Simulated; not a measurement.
# Pt4Eu2, PBE: a self-consistent calculation at fixed positions

Program: an electronic-structure code (development build), plane waves with its own PAW datasets. The cell matches entry 1524316 of the Crystallography Open Database, at 0.992 times its volume per atom.

## Input

Lengths are in Å, energies in eV and positions fractional. Keys for the starting density, mixing and convergence are left out.

```yaml
crystal:
  lattice:
    - [0.0, 3.855702, 3.855702]
    - [3.855702, 0.0, 3.855702]
    - [3.855702, 3.855702, 0.0]
  atoms:
    - { symbol: Pt, position: [0.625, 0.625, 0.625] }
    - { symbol: Pt, position: [0.125, 0.625, 0.625] }
    - { symbol: Pt, position: [0.625, 0.625, 0.125] }
    - { symbol: Pt, position: [0.625, 0.125, 0.625] }
    - { symbol: Eu, position: [0.0, 0.0, 0.0] }
    - { symbol: Eu, position: [0.25, 0.25, 0.25] }
kpoints:
  mp_grid: { grid: [4, 4, 4], shift: [0.0, 0.0, 0.0] }
magnetization:
  spin_polarized: false
scf:
  occupations: { method: fermi_dirac }
  lower_state_search: "off"
hamiltonian:
  pseudopotentials: { kind: paw }
  xc: pbe
basis:
  ecutwfc: 420
```

## Result

- Free energy: -67618.2735 eV per cell, -11269.7123 eV per atom (its zero depends on the PAW datasets)
- Energy extrapolated to zero smearing: -67617.4346 eV per cell
- Valence electrons: 106
- k-points at the start of the run: 8
- Spin: not polarised

Electrons near each atom are the smooth valence density's integral over a sphere (radii in Å: Pt 1.40, Eu 1.40). The spheres may overlap, only waves up to 11 Å⁻¹ are summed, and the values aren't ionic charges.

| Atom | Electrons |
|---|---|
| Pt 1 | 17.07 |
| Pt 2 | 17.07 |
| Pt 3 | 17.07 |
| Pt 4 | 17.07 |
| Eu 5 | 14.81 |
| Eu 6 | 14.81 |

Long-wave Fourier components of the smooth valence density, as its integral over the cell times exp(-iG·r), in electrons:

| h k l | d, Å | Re | Im |
|---|---|---|---|
| 0 1 0 | 4.452 | -7.37 | 7.37 |
| 1 0 0 | 4.452 | -7.37 | 7.37 |
| 1 1 1 | 4.452 | -7.37 | -7.37 |
| 0 0 1 | 4.452 | -7.37 | 7.37 |
| 1 1 2 | 2.726 | 17.4 | 0.00 |
| 1 2 1 | 2.726 | 17.4 | 0.00 |
| 1 -1 0 | 2.726 | 17.4 | 0.00 |
| 2 1 1 | 2.726 | 17.4 | 0.00 |
| 0 1 -1 | 2.726 | 17.4 | 0.00 |
| 1 0 -1 | 2.726 | 17.4 | 0.00 |
| 0 1 2 | 2.325 | 18.8 | 18.8 |
| 0 2 1 | 2.325 | 18.8 | 18.8 |
| 1 0 2 | 2.325 | 18.8 | 18.8 |
| 1 2 0 | 2.325 | 18.8 | 18.8 |

This state isn't known to be the ground state.
